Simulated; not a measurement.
# Y2As2O8, r2SCAN: a self-consistent calculation at fixed positions

Program: an electronic-structure code (development build), plane waves with its own PAW datasets. The cell is strained, with displaced atoms. It was generated, and needn't be a real material.

## Input

Lengths are in Å, energies in eV and positions fractional. Keys for the starting density, mixing and convergence are left out.

```yaml
crystal:
  lattice:
    - [-3.475405, 3.559496, 3.172111]
    - [3.554154, -3.592639, 3.295087]
    - [3.440016, 3.557251, -3.208537]
  atoms:
    - { symbol: "Y", position: [0.988083, 0.023059, 0.003966] }
    - { symbol: "Y", position: [0.741207, 0.281325, 0.525675] }
    - { symbol: As, position: [0.513731, 0.484057, 0.018425] }
    - { symbol: As, position: [0.224351, 0.728638, 0.503162] }
    - { symbol: O, position: [0.428273, 0.299789, 0.201318] }
    - { symbol: O, position: [0.03654, 0.327748, 0.293075] }
    - { symbol: O, position: [0.11837, 0.272291, 0.823702] }
    - { symbol: O, position: [0.060694, 0.727714, 0.674539] }
    - { symbol: O, position: [0.228984, 0.904574, 0.31921] }
    - { symbol: O, position: [0.708153, 0.542535, 0.819918] }
    - { symbol: O, position: [0.655383, 0.930158, 0.701503] }
    - { symbol: O, position: [0.699207, 0.860647, 0.212288] }
kpoints:
  mp_grid: { grid: [4, 4, 4], shift: [0.5, 0.5, 0.5] }
magnetization:
  spin_polarized: false
scf:
  occupations: { method: fermi_dirac }
  lower_state_search: "off"
hamiltonian:
  pseudopotentials: { kind: paw }
  xc: r2scan
basis:
  ecutwfc: 500
```

## Result

- Free energy: -22001.1670 eV per cell, -1833.4306 eV per atom (its zero depends on the PAW datasets)
- Energy extrapolated to zero smearing: -22001.1670 eV per cell
- Valence electrons: 100
- k-points at the start of the run: 32
- Spin: not polarised

Electrons near each atom are the smooth valence density's integral over a sphere (radii in Å: Y 1.40, As 1.40, O 0.95). The spheres may overlap, only waves up to 11 Å⁻¹ are summed, and the values aren't ionic charges.

| Atom | Electrons |
|---|---|
| Y 1 | 9.66 |
| Y 2 | 8.93 |
| As 3 | 15.09 |
| As 4 | 15.77 |
| O 5 | 5.77 |
| O 6 | 5.76 |
| O 7 | 5.71 |
| O 8 | 5.96 |
| O 9 | 5.72 |
| O 10 | 5.75 |
| O 11 | 5.67 |
| O 12 | 5.67 |

Long-wave Fourier components of the smooth valence density, as the integral over the cell of the density times exp(-iG·r), in electrons:

| h k l | d, Å | Re | Im |
|---|---|---|---|
| 1 -1 0 | 5.012 | 5.15 | -1.09 |
| 0 0 1 | 4.963 | -0.12 | -0.99 |
| 0 1 -1 | 4.809 | -0.50 | -8.56 |
| 0 1 0 | 4.806 | -5.54 | 3.24 |
| 1 0 0 | 4.762 | 1.18 | -2.49 |
| 1 0 -1 | 4.690 | -1.45 | 3.65 |
| 1 -1 1 | 3.558 | 40.5 | -1.00 |
| 1 -1 -1 | 3.496 | 38.6 | 5.38 |
| 1 1 -1 | 3.233 | -2.34 | -2.95 |
| 1 -2 1 | 2.879 | -15.9 | -4.39 |
| 1 -2 0 | 2.862 | -11.1 | 20.7 |
| 1 0 1 | 2.840 | -15.0 | 12.7 |
| 0 1 -2 | 2.836 | -13.0 | 5.08 |
| 2 -1 0 | 2.834 | -16.4 | 15.2 |

This state isn't known to be the ground state.
